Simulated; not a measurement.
# Cu2Cr2S4, RPBE: a self-consistent calculation at fixed positions

Program: an electronic-structure code (development build), plane waves with its own PAW datasets. The cell is a known structure type with other elements put in, then strained and with its atoms displaced. It was generated, and needn't be a real material.

## Input

Lengths are in Å, energies in eV and positions fractional. Keys for the starting density, mixing and convergence are left out.

```yaml
crystal:
  lattice:
    - [0.107826, 5.215893, -0.054054]
    - [5.150984, 0.107826, 0.069165]
    - [2.561687, 2.714782, -5.1764]
  atoms:
    - { symbol: Cu, position: [0.018693, 0.024207, 0.988895] }
    - { symbol: Cu, position: [0.77276, 0.244491, 0.462182] }
    - { symbol: Cr, position: [0.531509, 0.501386, 0.970445] }
    - { symbol: Cr, position: [0.23057, 0.773282, 0.503607] }
    - { symbol: S, position: [0.362857, 0.372305, 0.751386] }
    - { symbol: S, position: [0.65044, 0.075422, 0.243944] }
    - { symbol: S, position: [0.847329, 0.841267, 0.78323] }
    - { symbol: S, position: [0.174402, 0.624022, 0.22986] }
kpoints:
  mp_grid: { grid: [4, 4, 4], shift: [0.0, 0.5, 0.0] }
magnetization:
  spin_polarized: false
scf:
  occupations: { method: fermi_dirac, width: 0.0148 }
  lower_state_search: "off"
hamiltonian:
  pseudopotentials: { kind: paw }
  xc: rpbe
basis:
  ecutwfc: 420
```

## Result

- Free energy: -23648.0613 eV per cell, -2956.0077 eV per atom (its zero depends on the PAW datasets)
- Energy extrapolated to zero smearing: -23648.0569 eV per cell
- Valence electrons: 90
- k-points at the start of the run: 32
- Spin: not polarised

Electrons near each atom are the smooth valence density's integral over a sphere (radii in Å: Cu 1.40, Cr 1.40, S 1.32). The spheres may overlap, only waves up to 11 Å⁻¹ are summed, and the values aren't ionic charges.

| Atom | Electrons |
|---|---|
| Cu 1 | 19.20 |
| Cu 2 | 18.58 |
| Cr 3 | 13.95 |
| Cr 4 | 13.69 |
| S 5 | 5.62 |
| S 6 | 5.80 |
| S 7 | 5.81 |
| S 8 | 5.56 |

Long-wave Fourier components of the smooth valence density, as the integral over the cell of the density times exp(-iG·r), in electrons:

| h k l | d, Å | Re | Im |
|---|---|---|---|
| 0 0 1 | 5.182 | 1.96 | -0.43 |
| 1 0 1 | 4.697 | 5.78 | -5.30 |
| 0 1 0 | 4.660 | 7.32 | -6.15 |
| 1 0 0 | 4.617 | 8.17 | 5.35 |
| 0 1 1 | 4.560 | -0.33 | 0.88 |
| 1 1 1 | 3.741 | -0.23 | -5.87 |
| 1 -1 0 | 3.587 | 0.95 | 1.34 |
| 1 1 0 | 3.039 | 46.4 | 2.74 |
| 1 1 2 | 3.027 | 47.4 | -6.40 |
| 1 -1 1 | 2.997 | 49.5 | 14.8 |
| 1 0 2 | 2.908 | 0.77 | 3.60 |
| 0 1 -1 | 2.905 | 6.55 | 5.06 |
| 1 -1 -1 | 2.904 | 43.0 | -16.3 |
| 1 0 -1 | 2.851 | -0.39 | -3.44 |

This state isn't known to be the ground state. Spin polarisation was switched off, and a magnetic state may lie much lower.
